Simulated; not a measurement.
# RhGe2Ag2, r2SCAN: a self-consistent calculation at fixed positions

Program: an electronic-structure code (development build), plane waves with its own PAW datasets. The cell is a known structure type with other elements put in, then strained and with its atoms displaced. It was generated, and needn't be a real material.

## Input

Lengths are in Å, energies in eV and positions fractional. Keys for the starting density, mixing and convergence are left out.

```yaml
crystal:
  lattice:
    - [-0.018194, 4.04236, 0.023383]
    - [4.179818, -0.018194, -0.003955]
    - [2.085779, 1.982717, -5.155908]
  atoms:
    - { symbol: Rh, position: [0.977152, 0.038781, 0.01133] }
    - { symbol: Ge, position: [0.392463, 0.41582, 0.225404] }
    - { symbol: Ge, position: [0.578324, 0.673755, 0.779407] }
    - { symbol: Ag, position: [0.763781, 0.232652, 0.480698] }
    - { symbol: Ag, position: [0.245347, 0.690392, 0.503291] }
kpoints:
  mp_grid: { grid: [5, 5, 4], shift: [0.5, 0.5, 0.0] }
magnetization:
  spin_polarized: false
scf:
  occupations: { method: fermi_dirac }
  lower_state_search: "off"
hamiltonian:
  pseudopotentials: { kind: paw }
  xc: r2scan
basis:
  ecutwfc: 500
```

## Result

- Free energy: -30225.5074 eV per cell, -6045.1015 eV per atom (its zero depends on the PAW datasets)
- Energy extrapolated to zero smearing: -30225.4661 eV per cell
- Valence electrons: 83
- k-points at the start of the run: 51
- Spin: not polarised

Electrons near each atom are the smooth valence density's integral over a sphere (radii in Å: Rh 1.40, Ge 1.40, Ag 1.40). The spheres may overlap, only waves up to 11 Å⁻¹ are summed, and the values aren't ionic charges.

| Atom | Electrons |
|---|---|
| Rh 1 | 15.89 |
| Ge 2 | 13.40 |
| Ge 3 | 13.24 |
| Ag 4 | 18.39 |
| Ag 5 | 18.39 |

Long-wave Fourier components of the smooth valence density, as its integral over the cell times exp(-iG·r), in electrons:

| h k l | d, Å | Re | Im |
|---|---|---|---|
| 0 0 1 | 5.165 | -14.0 | -2.73 |
| 0 1 1 | 3.877 | -3.50 | 1.87 |
| 0 1 0 | 3.872 | -5.88 | 0.16 |
| 1 0 0 | 3.779 | -3.86 | 0.10 |
| 1 0 1 | 3.750 | -1.84 | -0.21 |
| 1 -1 0 | 2.918 | 3.23 | 17.4 |
| 1 1 1 | 2.893 | 5.26 | -12.0 |
| 0 1 2 | 2.660 | 16.1 | -5.83 |
| 0 1 -1 | 2.655 | 24.3 | -3.60 |
| 1 0 -1 | 2.636 | 13.5 | 3.04 |
| 1 0 2 | 2.607 | 18.2 | 0.53 |
| 0 0 2 | 2.583 | 14.7 | 1.39 |
| 1 -1 -1 | 2.551 | 35.4 | -0.38 |
| 1 1 0 | 2.531 | 33.1 | 3.10 |

This state isn't known to be the ground state.
